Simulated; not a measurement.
# Se2O2Br2, a composed functional: a self-consistent calculation at fixed positions

Program: an electronic-structure code (development build), plane waves with its own PAW datasets. The cell is a known structure type with other elements put in, at an estimated volume. It was generated, and needn't be a real material.

## Input

Lengths are in Å, energies in eV and positions fractional. Keys for the starting density, mixing and convergence are left out.

```yaml
crystal:
  lattice:
    - [3.688161, 0.0, 0.0]
    - [0.0, 3.289195, 0.0]
    - [0.0, 0.0, 7.878219]
  atoms:
    - { symbol: Se, position: [0.0, 0.5, 0.113] }
    - { symbol: Se, position: [0.5, 0.0, 0.887] }
    - { symbol: O, position: [0.0, 0.0, 0.98] }
    - { symbol: O, position: [0.5, 0.5, 0.02] }
    - { symbol: Br, position: [0.0, 0.0, 0.336] }
    - { symbol: Br, position: [0.5, 0.5, 0.664] }
kpoints:
  mp_grid: { grid: [5, 6, 3], shift: [0.0, 0.5, 0.5] }
magnetization:
  spin_polarized: false
scf:
  occupations: { method: fermi_dirac }
  lower_state_search: "off"
hamiltonian:
  pseudopotentials: { kind: paw }
  xc: { exchange: r2scan, correlation: pbe }
basis:
  ecutwfc: 500
```

## Result

- Free energy: -17665.9470 eV per cell, -2944.3245 eV per atom (its zero depends on the PAW datasets)
- Energy extrapolated to zero smearing: -17665.9033 eV per cell
- Valence electrons: 58
- k-points at the start of the run: 18
- Spin: not polarised

Electrons near each atom are the smooth valence density's integral over a sphere (radii in Å: Se 1.40, O 0.95, Br 1.40). The spheres may overlap, only waves up to 11 Å⁻¹ are summed, and the values aren't ionic charges.

| Atom | Electrons |
|---|---|
| Se 1 | 15.81 |
| Se 2 | 15.81 |
| O 3 | 5.87 |
| O 4 | 5.87 |
| Br 5 | 6.26 |
| Br 6 | 6.26 |

Long-wave Fourier components of the smooth valence density, as its integral over the cell times exp(-iG·r), in electrons:

| h k l | d, Å | Re | Im |
|---|---|---|---|
| 0 0 1 | 7.878 | 27.5 | 0.00 |
| 0 0 2 | 3.939 | 9.37 | 0.00 |
| 1 0 1 | 3.340 | 0.00 | -19.5 |
| 1 0 -1 | 3.340 | 0.00 | 19.5 |
| 0 1 1 | 3.035 | 0.00 | 10.2 |
| 0 1 -1 | 3.035 | 0.00 | -10.2 |
| 1 0 2 | 2.692 | 0.00 | -13.8 |
| 1 0 -2 | 2.692 | 0.00 | 13.8 |
| 0 0 3 | 2.626 | 1.30 | 0.00 |
| 0 1 2 | 2.525 | 0.00 | 24.3 |
| 0 1 -2 | 2.525 | 0.00 | -24.3 |
| 1 1 0 | 2.455 | -7.54 | 0.00 |
| 1 -1 0 | 2.455 | -7.54 | 0.00 |
| 1 1 1 | 2.344 | -7.97 | 0.00 |

This state isn't known to be the ground state.
